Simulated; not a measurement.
# Rh2Si6Ba2, PBE: a self-consistent calculation at fixed positions

Program: an electronic-structure code (development build), plane waves with its own PAW datasets. The cell is a known structure type with other elements put in, at an estimated volume. It was generated, and needn't be a real material.

## Input

Lengths are in Å, energies in eV and positions fractional. Keys for the starting density, mixing and convergence are left out.

```yaml
crystal:
  lattice:
    - [-4.255148, 0.0, 0.0]
    - [0.0, -4.188297, 0.0]
    - [0.0, 2.094148, 11.119626]
  atoms:
    - { symbol: Rh, position: [0.5, 0.6141, 0.2282] }
    - { symbol: Si, position: [0.0, 0.5621, 0.1242] }
    - { symbol: Ba, position: [0.0, 0.1664, 0.3328] }
    - { symbol: Si, position: [0.5, 0.0585, 0.117] }
    - { symbol: Si, position: [0.5, 0.2855, 0.571] }
    - { symbol: Rh, position: [0.5, 0.3935, 0.787] }
    - { symbol: Si, position: [0.5, 0.724, 0.448] }
    - { symbol: Ba, position: [0.0, 0.8275, 0.655] }
    - { symbol: Si, position: [0.0, 0.4457, 0.8914] }
    - { symbol: Si, position: [0.5, 0.9398, 0.8796] }
kpoints:
  mp_grid: { grid: [4, 5, 2], shift: [0.5, 0.5, 0.5] }
magnetization:
  spin_polarized: false
scf:
  occupations: { method: fermi_dirac }
  lower_state_search: "off"
hamiltonian:
  pseudopotentials: { kind: paw }
  xc: pbe
basis:
  ecutwfc: 420
```

## Result

- Free energy: -28522.2522 eV per cell, -2852.2252 eV per atom (its zero depends on the PAW datasets)
- Energy extrapolated to zero smearing: -28522.1502 eV per cell
- Valence electrons: 78
- k-points at the start of the run: 10
- Spin: not polarised

Electrons near each atom are the smooth valence density's integral over a sphere (radii in Å: Rh 1.40, Si 1.40, Ba 1.40). The spheres may overlap, only waves up to 11 Å⁻¹ are summed, and the values aren't ionic charges.

| Atom | Electrons |
|---|---|
| Rh 1 | 16.61 |
| Si 2 | 3.33 |
| Ba 3 | 7.56 |
| Si 4 | 3.27 |
| Si 5 | 3.47 |
| Rh 6 | 16.68 |
| Si 7 | 3.43 |
| Ba 8 | 7.56 |
| Si 9 | 3.27 |
| Si 10 | 3.42 |

Long-wave Fourier components of the smooth valence density, as its integral over the cell times exp(-iG·r), in electrons:

| h k l | d, Å | Re | Im |
|---|---|---|---|
| 0 0 1 | 11.120 | 0.35 | -0.46 |
| 0 0 2 | 5.560 | -28.6 | 1.61 |
| 1 0 0 | 4.255 | -19.8 | 0.00 |
| 0 1 0 | 4.116 | -15.8 | 0.73 |
| 0 1 -1 | 4.116 | -15.8 | -0.73 |
| 1 0 1 | 3.974 | -6.72 | -0.39 |
| 1 0 -1 | 3.974 | -6.72 | 0.39 |
| 0 0 3 | 3.707 | -8.77 | 3.45 |
| 0 1 1 | 3.647 | 4.43 | -1.43 |
| 0 1 -2 | 3.647 | 4.44 | 1.43 |
| 1 0 2 | 3.379 | 16.1 | -2.17 |
| 1 0 -2 | 3.379 | 16.1 | 2.17 |
| 0 1 2 | 3.049 | 22.5 | -1.87 |
| 0 1 -3 | 3.049 | 22.5 | 1.87 |

This state isn't known to be the ground state.
